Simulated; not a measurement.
# K2Au2S2, a composed functional: a self-consistent calculation at fixed positions

Program: an electronic-structure code (development build), plane waves with its own PAW datasets. The cell is a known structure type with other elements put in, at an estimated volume, with no exact symmetry. It was generated, and needn't be a real material.

## Input

Lengths are in Å, energies in eV and positions fractional. Keys for the starting density, mixing and convergence are left out.

```yaml
crystal:
  lattice:
    - [3.15051581, 3.97865988, -0.00171675]
    - [3.19942853, -4.01793936, -0.0306817]
    - [0.03350917, -0.02405653, -6.77721255]
  atoms:
    - { symbol: K, position: [0.369196, 0.652539, 0.756671] }
    - { symbol: K, position: [0.653425, 0.389657, 0.263148] }
    - { symbol: Au, position: [0.998267, 0.992369, 0.010886] }
    - { symbol: Au, position: [0.975943, 0.979206, 0.491405] }
    - { symbol: S, position: [0.79065, 0.223166, 0.747639] }
    - { symbol: S, position: [0.221788, 0.778701, 0.235194] }
kpoints:
  mp_grid: { grid: [4, 4, 3], shift: [0.0, 0.0, 0.0] }
magnetization:
  spin_polarized: false
scf:
  occupations: { method: tetrahedron }
  lower_state_search: "off"
hamiltonian:
  pseudopotentials: { kind: paw }
  xc: { exchange: { pbe: 0.41, b88: 0.59 }, correlation: pbe }
basis:
  ecutwfc: 420
```

## Result

- Free energy: -31240.5227 eV per cell, -5206.7538 eV per atom (its zero depends on the PAW datasets)
- Valence electrons: 68
- k-points at the start of the run: 26
- Spin: not polarised

Electrons near each atom are the smooth valence density's integral over a sphere (radii in Å: K 1.40, Au 1.40, S 1.32). The spheres may overlap, only waves up to 11 Å⁻¹ are summed, and the values aren't ionic charges.

| Atom | Electrons |
|---|---|
| K 1 | 7.83 |
| K 2 | 7.83 |
| Au 3 | 17.86 |
| Au 4 | 17.78 |
| S 5 | 5.27 |
| S 6 | 5.36 |

Long-wave Fourier components of the smooth valence density, as the integral over the cell of the density times exp(-iG·r), in electrons:

| h k l | d, Å | Re | Im |
|---|---|---|---|
| 0 0 1 | 6.777 | 0.08 | -2.04 |
| 0 1 0 | 5.002 | 23.7 | 4.05 |
| 1 0 0 | 4.943 | 24.6 | 3.09 |
| 0 1 1 | 4.048 | -0.96 | -0.82 |
| 0 1 -1 | 4.001 | 1.76 | 0.36 |
| 1 0 1 | 4.000 | 2.63 | -5.18 |
| 1 -1 0 | 3.998 | 19.5 | -0.11 |
| 1 0 -1 | 3.987 | -2.03 | -0.89 |
| 1 -1 -1 | 3.454 | 13.3 | 2.04 |
| 1 -1 1 | 3.433 | -13.7 | -2.39 |
| 0 0 2 | 3.388 | 8.11 | 0.32 |
| 1 1 0 | 3.175 | 39.7 | 1.78 |
| 1 1 1 | 2.886 | 0.18 | -3.59 |
| 1 1 -1 | 2.864 | 0.62 | -1.15 |

This state isn't known to be the ground state.
